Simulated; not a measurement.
# Li3CaPb2, a composed functional: a self-consistent calculation at fixed positions

Program: an electronic-structure code (development build), plane waves with its own PAW datasets. The cell is a known structure type with other elements put in, at an estimated volume, with no exact symmetry. It was generated, and needn't be a real material.

## Input

Lengths are in Å, energies in eV and positions fractional. Keys for the starting density, mixing and convergence are left out.

```yaml
crystal:
  lattice:
    - [2.34669183, 4.06733408, -0.00180018]
    - [-2.35210042, 4.07045601, -0.00276008]
    - [0.00153382, -0.00420746, 7.50570271]
  atoms:
    - { symbol: Li, position: [0.352585, 0.341462, 0.647634] }
    - { symbol: Li, position: [0.676963, 0.669439, 0.35888] }
    - { symbol: Li, position: [0.008265, 0.996862, 0.520495] }
    - { symbol: Ca, position: [0.057196, 0.944919, 0.053413] }
    - { symbol: Pb, position: [0.272468, 0.353081, 0.287883] }
    - { symbol: Pb, position: [0.728203, 0.610036, 0.750151] }
kpoints:
  mp_grid: { grid: [5, 5, 3], shift: [0.5, 0.0, 0.5] }
magnetization:
  spin_polarized: false
scf:
  occupations: { method: methfessel_paxton, width: 0.0983 }
  lower_state_search: "off"
hamiltonian:
  pseudopotentials: { kind: paw }
  xc: { exchange: { rpw86: 0.22, pbe: 0.78 }, correlation: pbe }
basis:
  ecutwfc: 420
```

## Result

- Free energy: -26287.1992 eV per cell, -4381.1999 eV per atom (its zero depends on the PAW datasets)
- Energy extrapolated to zero smearing: -26287.1986 eV per cell
- Valence electrons: 47
- k-points at the start of the run: 38
- Spin: not polarised

Electrons near each atom are the smooth valence density's integral over a sphere (radii in Å: Li 1.40, Ca 1.40, Pb 1.40). The spheres may overlap, only waves up to 11 Å⁻¹ are summed, and the values aren't ionic charges.

| Atom | Electrons |
|---|---|
| Li 1 | 2.79 |
| Li 2 | 2.84 |
| Li 3 | 2.58 |
| Ca 4 | 8.39 |
| Pb 5 | 12.18 |
| Pb 6 | 12.06 |

Long-wave Fourier components of the smooth valence density, as its integral over the cell times exp(-iG·r), in electrons:

| h k l | d, Å | Re | Im |
|---|---|---|---|
| 0 0 1 | 7.506 | -0.62 | -2.17 |
| 0 1 0 | 4.072 | -6.98 | 0.90 |
| 1 1 0 | 4.069 | -4.92 | -1.24 |
| 1 0 0 | 4.067 | 3.67 | -2.36 |
| 0 0 2 | 3.753 | -11.2 | -0.32 |
| 0 1 -1 | 3.580 | 15.1 | 6.98 |
| 1 1 -1 | 3.579 | -4.13 | -1.50 |
| 0 1 1 | 3.578 | -2.83 | 0.11 |
| 1 0 -1 | 3.576 | 20.5 | 1.87 |
| 1 1 1 | 3.575 | 17.3 | -1.64 |
| 1 0 1 | 3.575 | -10.0 | -2.10 |
| 0 1 -2 | 2.761 | 14.1 | 7.22 |
| 1 1 -2 | 2.760 | 13.2 | 7.48 |
| 1 0 -2 | 2.758 | 8.68 | 1.51 |

This state isn't known to be the ground state.
